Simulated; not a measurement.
# In3Rh3Dy3, PBE: a self-consistent calculation at fixed positions

Program: an electronic-structure code (development build), plane waves with its own PAW datasets. The cell is disordered. It was generated, and needn't be a real material.

## Input

Lengths are in Å, energies in eV and positions fractional. Keys for the starting density, mixing and convergence are left out.

```yaml
crystal:
  lattice:
    - [6.001461, 0.131572, 2.053222]
    - [0.411718, 6.461128, -0.019589]
    - [0.45681, -1.647626, 5.709326]
  atoms:
    - { symbol: In, position: [0.336175, 0.426126, 0.021091] }
    - { symbol: In, position: [0.603929, 0.489877, 0.498422] }
    - { symbol: In, position: [0.867752, 0.771848, 0.604469] }
    - { symbol: Rh, position: [0.678419, 0.176146, 0.033964] }
    - { symbol: Rh, position: [0.123312, 0.355428, 0.46978] }
    - { symbol: Rh, position: [0.608668, 0.097243, 0.565706] }
    - { symbol: Dy, position: [0.887649, 0.59591, 0.031099] }
    - { symbol: Dy, position: [0.371772, 0.886985, 0.242017] }
    - { symbol: Dy, position: [0.168648, 0.969088, 0.849227] }
kpoints:
  mp_grid: { grid: [3, 3, 4], shift: [0.0, 0.5, 0.5] }
magnetization:
  spin_polarized: false
scf:
  occupations: { method: fermi_dirac }
  lower_state_search: "off"
hamiltonian:
  pseudopotentials: { kind: paw }
  xc: pbe
basis:
  ecutwfc: 420
```

## Result

- Free energy: -67808.4576 eV per cell, -7534.2731 eV per atom (its zero depends on the PAW datasets)
- Energy extrapolated to zero smearing: -67807.2843 eV per cell
- Valence electrons: 150
- k-points at the start of the run: 18
- Spin: not polarised

Electrons near each atom are the smooth valence density's integral over a sphere (radii in Å: In 1.40, Rh 1.40, Dy 1.40). The spheres may overlap, only waves up to 11 Å⁻¹ are summed, and the values aren't ionic charges.

| Atom | Electrons |
|---|---|
| In 1 | 11.65 |
| In 2 | 11.54 |
| In 3 | 11.67 |
| Rh 4 | 16.12 |
| Rh 5 | 16.00 |
| Rh 6 | 16.10 |
| Dy 7 | 17.97 |
| Dy 8 | 17.98 |
| Dy 9 | 17.95 |

Long-wave Fourier components of the smooth valence density, as its integral over the cell times exp(-iG·r), in electrons:

| h k l | d, Å | Re | Im |
|---|---|---|---|
| 0 1 0 | 6.094 | 6.26 | -4.21 |
| 1 0 0 | 5.751 | -4.76 | 1.58 |
| 0 0 1 | 5.213 | 5.04 | -1.41 |
| 1 0 1 | 5.045 | 1.12 | 9.92 |
| 0 1 -1 | 4.822 | -0.56 | -4.91 |
| 1 1 0 | 4.691 | -12.9 | 5.08 |
| 1 -1 1 | 4.181 | 3.95 | -0.33 |
| 1 -1 0 | 3.810 | -15.8 | -21.9 |
| 1 1 1 | 3.646 | 0.07 | 6.87 |
| 0 1 1 | 3.441 | 2.19 | 13.7 |
| 1 1 -1 | 3.347 | 22.3 | -6.58 |
| 1 0 -1 | 3.248 | 11.7 | -16.4 |
| 2 0 1 | 3.127 | 4.77 | 24.4 |
| 0 2 -1 | 3.115 | -3.10 | -19.6 |

This state isn't known to be the ground state.
